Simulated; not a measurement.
# PbSe2, PBE0: a self-consistent calculation at fixed positions

Program: an electronic-structure code (development build), plane waves with its own PAW datasets. The cell is a known structure type with other elements put in, then strained and with its atoms displaced. It was generated, and needn't be a real material.

## Input

Lengths are in Å, energies in eV and positions fractional. Keys for the starting density, mixing and convergence are left out.

```yaml
crystal:
  lattice:
    - [4.099214, -0.000242, 0.057757]
    - [-2.049816, 3.64501, -0.014752]
    - [0.085314, 0.024095, 6.060731]
  atoms:
    - { symbol: Pb, position: [0.993946, 0.975629, 0.979965] }
    - { symbol: Se, position: [0.33128, 0.662546, 0.19421] }
    - { symbol: Se, position: [0.625329, 0.359702, 0.811331] }
kpoints:
  mp_grid: { grid: [3, 3, 2], shift: [0, 0, 0] }
magnetization:
  spin_polarized: false
scf:
  occupations: { method: fermi_dirac }
hamiltonian:
  pseudopotentials: { kind: paw }
  xc: pbe0
basis:
  ecutwfc: 420
```

## Result

The hybrid ran on the mesh above. Its free energy and density were then corrected to a 5×5×3 mesh, by adding the change that a PBE run showed between the two meshes.

- Free energy: -22846.2047 eV per cell, -7615.4016 eV per atom (its zero depends on the PAW datasets)
- Valence electrons: 46
- k-points at the start of the run: 10
- Spin: not polarised

Electrons near each atom are the smooth valence density's integral over a sphere (radii in Å: Pb 1.40, Se 1.40). The spheres may overlap, only waves up to 11 Å⁻¹ are summed, and the values aren't ionic charges.

| Atom | Electrons |
|---|---|
| Pb 1 | 12.17 |
| Se 2 | 15.03 |
| Se 3 | 15.19 |

Long-wave Fourier components of the smooth valence density, as its integral over the cell times exp(-iG·r), in electrons:

| h k l | d, Å | Re | Im |
|---|---|---|---|
| 0 0 1 | 6.059 | 21.8 | 1.23 |
| 0 1 0 | 3.645 | -5.38 | 2.30 |
| 1 -1 0 | 3.573 | 1.55 | -2.47 |
| 1 0 0 | 3.572 | -5.77 | -1.63 |
| 0 1 1 | 3.134 | 19.8 | 1.02 |
| 1 0 1 | 3.116 | -13.7 | -1.31 |
| 0 1 -1 | 3.112 | -13.9 | 1.38 |
| 1 -1 1 | 3.106 | 24.8 | 3.39 |
| 1 -1 -1 | 3.050 | -14.1 | -6.69 |
| 1 0 -1 | 3.039 | 19.0 | 1.14 |
| 0 0 2 | 3.029 | -8.64 | 2.43 |
| 1 0 2 | 2.343 | 3.62 | 1.43 |
| 0 1 2 | 2.339 | 22.6 | 0.40 |
| 1 -1 2 | 2.334 | 20.8 | 3.39 |

This state isn't known to be the ground state.
